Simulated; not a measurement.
# MoCuN2, a composed functional: a self-consistent calculation at fixed positions

Program: an electronic-structure code (development build), plane waves with its own PAW datasets. The cell is a known structure type with other elements put in, at an estimated volume. It was generated, and needn't be a real material.

## Input

Lengths are in Å, energies in eV and positions fractional. Keys for the starting density, mixing and convergence are left out.

```yaml
crystal:
  lattice:
    - [3.15906012, 0.0, 0.0]
    - [-1.57953057, 2.73583062, 0.0]
    - [0.0, -1.82388437, 5.85541329]
  atoms:
    - { symbol: Mo, position: [0.5, 0.0, 0.5], spin: 2.0 }
    - { symbol: Cu, position: [0.0, 0.0, 0.0], spin: 1.0 }
    - { symbol: "N", position: [0.119, 0.238, 0.357], spin: 0.0 }
    - { symbol: "N", position: [0.881, 0.762, 0.643], spin: 0.0 }
kpoints:
  mp_grid: { grid: [7, 7, 3], shift: [0, 0, 0] }
magnetization:
  spin_polarized: true
scf:
  occupations: { method: gaussian, width: 0.0116 }
hamiltonian:
  pseudopotentials: { kind: paw }
  xc:
    exchange: pbe
    correlation: pbe
    exx: { coeff: 0.432, omega: 0.323 }
basis:
  ecutwfc: 420
```

## Result

- Free energy: -12348.9415 eV per cell, -3087.2354 eV per atom (its zero depends on the PAW datasets)
- Energy extrapolated to zero smearing: -12348.9415 eV per cell
- Valence electrons: 43
- k-points at the start of the run: 44
- Spin: collinear
- Total spin moment of the cell: about 1.0 μB

Electrons near each atom are the smooth valence density's integral over a sphere (radii in Å: Mo 1.40, Cu 1.40, N 1.02). The spheres may overlap, only waves up to 11 Å⁻¹ are summed, and the values aren't ionic charges. The spin moments are the program's own, from other spheres that don't overlap.

| Atom | Electrons | Spin moment, μB |
|---|---|---|
| Mo 1 | 13.32 | 0.57 |
| Cu 2 | 18.36 | 0.02 |
| N 3 | 5.14 | -0.02 |
| N 4 | 5.14 | -0.02 |

Long-wave Fourier components of the smooth valence density, as its integral over the cell times exp(-iG·r), in electrons:

| h k l | d, Å | Re | Im |
|---|---|---|---|
| 0 0 1 | 5.855 | 0.27 | 0.00 |
| 0 0 2 | 2.928 | 20.2 | 0.00 |
| 0 1 -1 | 2.703 | 11.9 | 0.00 |
| 1 0 0 | 2.703 | 11.9 | 0.00 |
| 1 -1 0 | 2.703 | 11.9 | 0.00 |
| 0 1 0 | 2.612 | 20.6 | 0.00 |
| 1 -1 1 | 2.612 | 20.6 | 0.00 |
| 1 0 -1 | 2.612 | 20.6 | 0.00 |
| 0 1 -2 | 2.322 | 13.1 | 0.00 |
| 1 0 1 | 2.322 | 13.1 | 0.00 |
| 1 -1 -1 | 2.322 | 13.1 | 0.00 |
| 0 1 1 | 2.159 | 3.33 | 0.00 |
| 1 0 -2 | 2.159 | 3.42 | 0.00 |
| 1 -1 2 | 2.159 | 3.33 | 0.00 |

This state isn't known to be the ground state.
